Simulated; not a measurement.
# Cs4Br4O12Cl, PBE: a self-consistent calculation at fixed positions

Program: an electronic-structure code (development build), plane waves with its own PAW datasets. The cell is a crystal's, with a point defect. It was generated, and needn't be a real material.

## Input

Lengths are in Å, energies in eV and positions fractional. Keys for the starting density, mixing and convergence are left out.

```yaml
crystal:
  lattice:
    - [10.093568, 1.941585, 2.88215]
    - [-6.728329, 3.885631, 5.760135]
    - [0.000801, -3.883441, 2.879526]
  atoms:
    - { symbol: Cs, position: [0.9979, 0.993134, 0.99757] }
    - { symbol: Cs, position: [0.999718, 0.500232, 0.999598] }
    - { symbol: Cs, position: [0.502186, 0.752535, 0.002945] }
    - { symbol: Cs, position: [0.502019, 0.255523, 0.006833] }
    - { symbol: Br, position: [0.231605, 0.348633, 0.471485] }
    - { symbol: Br, position: [0.233112, 0.847482, 0.466757] }
    - { symbol: Br, position: [0.729653, 0.099479, 0.467275] }
    - { symbol: Br, position: [0.731177, 0.598393, 0.462295] }
    - { symbol: O, position: [0.263067, 0.708571, 0.525545] }
    - { symbol: O, position: [0.262058, 0.202269, 0.52338] }
    - { symbol: O, position: [0.764026, 0.961789, 0.523685] }
    - { symbol: O, position: [0.763512, 0.457679, 0.51327] }
    - { symbol: O, position: [0.258693, 0.391458, 0.166641] }
    - { symbol: O, position: [0.264896, 0.896136, 0.150194] }
    - { symbol: O, position: [0.762062, 0.144112, 0.147329] }
    - { symbol: O, position: [0.762195, 0.641874, 0.154162] }
    - { symbol: O, position: [0.074474, 0.2962, 0.531589] }
    - { symbol: O, position: [0.071881, 0.796677, 0.521178] }
    - { symbol: O, position: [0.58023, 0.0502, 0.522541] }
    - { symbol: O, position: [0.580102, 0.547477, 0.528822] }
    - { symbol: Cl, position: [0.236106, 0.047255, 0.427628] }
kpoints:
  mp_grid: { grid: [2, 2, 4], shift: [0.5, 0.5, 0.0] }
magnetization:
  spin_polarized: false
scf:
  occupations: { method: fermi_dirac, width: 0.0637 }
  lower_state_search: "off"
hamiltonian:
  pseudopotentials: { kind: paw }
  xc: pbe
basis:
  ecutwfc: 420
```

## Result

- Free energy: -41670.9816 eV per cell, -1984.3325 eV per atom (its zero depends on the PAW datasets)
- Energy extrapolated to zero smearing: -41670.9437 eV per cell
- Valence electrons: 143
- k-points at the start of the run: 8
- Spin: not polarised

Electrons near each atom are the smooth valence density's integral over a sphere (radii in Å: Cs 1.40, Br 1.40, O 0.95, Cl 1.28). The spheres may overlap, only waves up to 11 Å⁻¹ are summed, and the values aren't ionic charges.

| Atom | Electrons |
|---|---|
| Cs 1 | 6.69 |
| Cs 2 | 6.68 |
| Cs 3 | 6.68 |
| Cs 4 | 6.69 |
| Br 5 | 9.79 |
| Br 6 | 10.31 |
| Br 7 | 10.06 |
| Br 8 | 10.16 |
| O 9 | 5.93 |
| O 10 | 6.24 |
| O 11 | 5.90 |
| O 12 | 5.89 |
| O 13 | 5.94 |
| O 14 | 5.89 |
| O 15 | 5.84 |
| O 16 | 5.93 |
| O 17 | 5.87 |
| O 18 | 5.86 |
| O 19 | 6.00 |
| O 20 | 5.97 |
| Cl 21 | 7.80 |

Long-wave Fourier components of the smooth valence density, as the integral over the cell of the density times exp(-iG·r), in electrons:

| h k l | d, Å | Re | Im |
|---|---|---|---|
| 1 0 0 | 9.664 | 0.85 | -5.68 |
| 0 1 0 | 8.752 | 6.27 | -1.72 |
| 1 -1 0 | 8.537 | 2.01 | -6.50 |
| 1 1 0 | 5.439 | -0.88 | -5.56 |
| 2 -1 0 | 5.285 | -4.64 | -2.44 |
| 2 0 0 | 4.832 | -31.0 | -16.0 |
| 1 -2 0 | 4.831 | -22.6 | 11.3 |
| 0 0 1 | 4.830 | -30.8 | -17.6 |
| 0 2 0 | 4.376 | 4.43 | -2.54 |
| 1 0 1 | 4.375 | -2.42 | 4.98 |
| 0 1 1 | 4.306 | -4.74 | -0.12 |
| 2 -2 0 | 4.268 | -4.02 | -4.74 |
| 1 0 -1 | 4.267 | 1.29 | 4.29 |
| 1 -1 -1 | 4.228 | 1.12 | 4.64 |

This state isn't known to be the ground state.
